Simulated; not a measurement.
# KCrF6, r2SCAN +U with spin-orbit coupling: a self-consistent calculation at fixed positions

Program: an electronic-structure code (development build), plane waves with its own PAW datasets. The cell is a known structure type with other elements put in, then strained and with its atoms displaced. It was generated, and needn't be a real material.

## Input

Lengths are in Å, energies in eV and positions fractional. Keys for the starting density, mixing and convergence are left out.

```yaml
crystal:
  lattice:
    - [2.696979, 4.697371, 0.014177]
    - [-2.740166, 4.722306, 0.057045]
    - [-0.024733, -3.102359, 4.902688]
  atoms:
    - { symbol: K, position: [0.498242, 0.501366, 0.501921] }
    - { symbol: Cr, position: [0.015283, 0.997013, 0.00465], spin: 3, spin_axis: [0.49791, 0.86722, 0.00262] }
    - { symbol: F, position: [0.214566, 0.634255, 0.777022] }
    - { symbol: F, position: [0.935707, 0.237982, 0.78779] }
    - { symbol: F, position: [0.628726, 0.936661, 0.778739] }
    - { symbol: F, position: [0.782398, 0.360283, 0.224984] }
    - { symbol: F, position: [0.081651, 0.76353, 0.224283] }
    - { symbol: F, position: [0.371174, 0.066803, 0.235442] }
kpoints:
  mp_grid: { grid: [4, 4, 4], shift: [0.0, 0.5, 0.5] }
magnetization:
  noncollinear: true
  spin_orbit: true
scf:
  occupations: { method: fermi_dirac }
hamiltonian:
  pseudopotentials: { kind: paw_fr }
  xc: r2scan
  hubbard:
    projectors: all-electron-ortho-atomic
    sites: [{ species: Cr, l: d, u: 6.22, j: 0.81 }]
basis:
  ecutwfc: 500
```

## Result

- Free energy: -9778.7705 eV per cell, -1222.3463 eV per atom (its zero depends on the PAW datasets)
- Energy extrapolated to zero smearing: -9778.6727 eV per cell
- Valence electrons: 65
- k-points at the start of the run: 64
- Spin: spinor wavefunctions
- Total spin moment of the cell: about (0.5, 0.9, 0.0) μB

Electrons near each atom are the smooth valence density's integral over a sphere (radii in Å: K 1.40, Cr 1.40, F 0.96). The spheres may overlap, only waves up to 11 Å⁻¹ are summed, and the values aren't ionic charges. The spin moments are the program's own, under a smooth weight round each atom that overlaps its neighbours', so an atom can show some of a neighbour's spin and they needn't add up to the total.

| Atom | Electrons | Spin moment (x, y, z), μB |
|---|---|---|
| K 1 | 8.02 | -0.01, -0.02, 0.00 |
| Cr 2 | 13.68 | 1.09, 1.90, 0.01 |
| F 3 | 6.65 | -0.03, -0.06, 0.00 |
| F 4 | 6.61 | -0.07, -0.13, 0.00 |
| F 5 | 6.60 | -0.09, -0.16, 0.00 |
| F 6 | 6.62 | -0.07, -0.12, 0.00 |
| F 7 | 6.62 | -0.08, -0.14, 0.00 |
| F 8 | 6.66 | -0.02, -0.04, 0.00 |

Eigenvalues of the Hubbard occupation matrices (spin and orbital together):

- Cr 2 3d: 0.07 0.07 0.09 0.23 0.25 0.28 0.38 0.54 0.95 0.96

Long-wave Fourier components of the smooth valence density, as its integral over the cell times exp(-iG·r), in electrons:

| h k l | d, Å | Re | Im |
|---|---|---|---|
| 0 0 1 | 4.926 | 10.7 | -0.44 |
| 0 1 0 | 4.530 | 8.62 | -0.01 |
| 1 1 -1 | 4.468 | 9.35 | 0.06 |
| 1 0 0 | 4.463 | 9.47 | -1.73 |
| 1 1 0 | 3.999 | 19.0 | -0.85 |
| 1 0 -1 | 3.971 | 20.3 | -0.52 |
| 0 1 -1 | 3.944 | 18.9 | 0.54 |
| 0 1 1 | 2.941 | 12.5 | -0.60 |
| 1 0 1 | 2.894 | 13.0 | -0.44 |
| 1 1 -2 | 2.885 | 12.3 | 0.51 |
| 1 2 -1 | 2.729 | 1.83 | -0.18 |
| 1 -1 0 | 2.718 | -3.34 | -0.68 |
| 2 1 -1 | 2.708 | -2.52 | -1.25 |
| 1 1 1 | 2.520 | 1.18 | -1.57 |

This state isn't known to be the ground state.
